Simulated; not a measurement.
# Ti4C4O12, PBE +U: a self-consistent calculation at fixed positions

Program: an electronic-structure code (development build), plane waves with its own PAW datasets. The cell is a known structure type with other elements put in, at an estimated volume. It was generated, and needn't be a real material.

## Input

Lengths are in Å, energies in eV and positions fractional. Keys for the starting density, mixing and convergence are left out.

```yaml
crystal:
  lattice:
    - [9.51644376, 0.0, 0.0]
    - [-2.37911094, 4.12074311, 0.0]
    - [-2.37911094, 1.3735807, 5.15729847]
  atoms:
    - { symbol: Ti, position: [0.0, 0.0, 0.0], spin: 1.0 }
    - { symbol: Ti, position: [0.5, 0.0, 0.0], spin: 1.0 }
    - { symbol: Ti, position: [0.25, 0.5, 0.5], spin: 1.0 }
    - { symbol: Ti, position: [0.75, 0.5, 0.5], spin: -1.0 }
    - { symbol: C, position: [0.125, 0.75, 0.75], spin: 0.0 }
    - { symbol: C, position: [0.625, 0.75, 0.75], spin: 0.0 }
    - { symbol: C, position: [0.375, 0.25, 0.25], spin: 0.0 }
    - { symbol: C, position: [0.875, 0.25, 0.25], spin: 0.0 }
    - { symbol: O, position: [0.2625, 0.75, 0.75], spin: 0.0 }
    - { symbol: O, position: [0.7625, 0.75, 0.75], spin: 0.0 }
    - { symbol: O, position: [0.125, 0.025, 0.75], spin: 0.0 }
    - { symbol: O, position: [0.625, 0.025, 0.75], spin: 0.0 }
    - { symbol: O, position: [0.4875, 0.475, 0.75], spin: 0.0 }
    - { symbol: O, position: [0.9875, 0.475, 0.75], spin: 0.0 }
    - { symbol: O, position: [0.2375, 0.25, 0.25], spin: 0.0 }
    - { symbol: O, position: [0.7375, 0.25, 0.25], spin: 0.0 }
    - { symbol: O, position: [0.375, 0.975, 0.25], spin: 0.0 }
    - { symbol: O, position: [0.875, 0.975, 0.25], spin: 0.0 }
    - { symbol: O, position: [0.0125, 0.525, 0.25], spin: 0.0 }
    - { symbol: O, position: [0.5125, 0.525, 0.25], spin: 0.0 }
kpoints:
  mp_grid: { grid: [3, 5, 4], shift: [0.0, 0.5, 0.5] }
magnetization:
  spin_polarized: true
scf:
  occupations: { method: fermi_dirac, width: 0.0249 }
hamiltonian:
  pseudopotentials: { kind: paw }
  xc: pbe
  hubbard:
    projectors: all-electron-ortho-atomic
    sites: [{ species: Ti, l: d, u_eff: 4.2 }]
total_charge: -2
basis:
  ecutwfc: 420
```

## Result

- Free energy: -17785.5969 eV per cell, -889.2798 eV per atom (its zero depends on the PAW datasets)
- Energy extrapolated to zero smearing: -17785.5939 eV per cell
- Valence electrons: 138
- k-points at the start of the run: 30
- Spin: collinear
- Total spin moment of the cell: about 6.0 μB

Electrons near each atom are the smooth valence density's integral over a sphere (radii in Å: Ti 1.40, C 1.06, O 0.95). The spheres may overlap, only waves up to 11 Å⁻¹ are summed, and the values aren't ionic charges. The spin moments are the program's own, from other spheres that don't overlap.

| Atom | Electrons | Spin moment, μB |
|---|---|---|
| Ti 1 | 11.15 | 1.46 |
| Ti 2 | 11.15 | 1.46 |
| Ti 3 | 11.15 | 1.46 |
| Ti 4 | 11.13 | -1.36 |
| C 5 | 5.81 | 0.12 |
| C 6 | 5.81 | 0.12 |
| C 7 | 5.81 | 0.12 |
| C 8 | 5.81 | 0.12 |
| O 9 | 6.02 | 0.01 |
| O 10 | 6.02 | 0.02 |
| O 11 | 6.02 | 0.01 |
| O 12 | 6.02 | 0.02 |
| O 13 | 6.02 | 0.01 |
| O 14 | 6.02 | 0.02 |
| O 15 | 6.02 | 0.01 |
| O 16 | 6.02 | 0.02 |
| O 17 | 6.02 | 0.01 |
| O 18 | 6.02 | 0.02 |
| O 19 | 6.02 | 0.01 |
| O 20 | 6.02 | 0.02 |

Long-wave Fourier components of the smooth valence density, as its integral over the cell times exp(-iG·r), in electrons:

| h k l | d, Å | Re | Im |
|---|---|---|---|
| 1 -1 -1 | 4.321 | 0.00 | -0.02 |
| 0 1 1 | 3.637 | 10.1 | 0.00 |
| 2 0 -1 | 3.637 | 10.1 | 0.00 |
| 2 -1 0 | 3.637 | 10.1 | 0.00 |
| 0 1 -1 | 2.820 | 47.7 | 0.00 |
| 2 0 1 | 2.820 | 47.7 | 0.00 |
| 2 -1 -2 | 2.820 | 47.7 | 0.00 |
| 0 0 2 | 2.579 | -28.5 | 0.00 |
| 2 1 0 | 2.379 | 11.0 | 0.00 |
| 2 -2 -1 | 2.379 | 11.0 | 0.00 |
| 4 -1 -1 | 2.379 | 11.0 | 0.00 |
| 2 1 -1 | 2.160 | -30.8 | 0.00 |
| 2 -2 0 | 2.160 | 30.8 | 0.00 |
| 2 1 1 | 2.160 | 30.8 | 0.00 |

This state isn't known to be the ground state.
